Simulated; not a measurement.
# K2I2, PBE: a self-consistent calculation at fixed positions

Program: an electronic-structure code (development build), plane waves with its own PAW datasets. The cell is strained, with displaced atoms. It was generated, and needn't be a real material.

## Input

Lengths are in Å, energies in eV and positions fractional. Keys for the starting density, mixing and convergence are left out.

```yaml
crystal:
  lattice:
    - [-3.951758, 7.509028, 3.746801]
    - [3.645794, -0.058948, 3.558734]
    - [3.424691, 3.409903, 0.162155]
  atoms:
    - { symbol: K, position: [0.009326, 0.97023, 0.031514] }
    - { symbol: K, position: [0.513962, 0.504868, 0.992402] }
    - { symbol: I, position: [0.27279, 0.817666, 0.431634] }
    - { symbol: I, position: [0.739931, 0.257929, 0.498333] }
kpoints:
  mp_grid: { grid: [2, 4, 5], shift: [0.5, 0.0, 0.0] }
magnetization:
  spin_polarized: false
scf:
  occupations: { method: fermi_dirac }
  lower_state_search: "off"
hamiltonian:
  pseudopotentials: { kind: paw }
  xc: pbe
basis:
  ecutwfc: 420
```

## Result

- Free energy: -18107.2444 eV per cell, -4526.8111 eV per atom (its zero depends on the PAW datasets)
- Energy extrapolated to zero smearing: -18107.2444 eV per cell
- Valence electrons: 52
- k-points at the start of the run: 20
- Spin: not polarised

Electrons near each atom are the smooth valence density's integral over a sphere (radii in Å: K 1.40, I 1.40). The spheres may overlap, only waves up to 11 Å⁻¹ are summed, and the values aren't ionic charges.

| Atom | Electrons |
|---|---|
| K 1 | 7.80 |
| K 2 | 7.83 |
| I 3 | 15.14 |
| I 4 | 15.14 |

Long-wave Fourier components of the smooth valence density, as its integral over the cell times exp(-iG·r), in electrons:

| h k l | d, Å | Re | Im |
|---|---|---|---|
| 1 0 0 | 8.680 | -3.30 | 0.36 |
| 2 0 0 | 4.340 | -12.8 | 0.15 |
| 0 1 1 | 4.263 | 0.55 | -0.19 |
| 0 1 0 | 4.240 | 4.57 | 0.25 |
| 1 -1 0 | 4.189 | -12.6 | -6.96 |
| 1 1 1 | 4.108 | -12.7 | 0.57 |
| 1 0 1 | 4.104 | -2.87 | -1.83 |
| 0 0 1 | 3.861 | -11.3 | -6.15 |
| 1 -1 -1 | 3.596 | 34.8 | -1.40 |
| 2 0 1 | 3.575 | 34.3 | 0.73 |
| 1 1 0 | 3.517 | 32.5 | -5.98 |
| 2 -1 0 | 3.433 | 0.19 | -0.81 |
| 2 1 1 | 3.332 | 4.03 | -0.23 |
| 1 0 -1 | 3.142 | 6.24 | -0.21 |

This state isn't known to be the ground state.
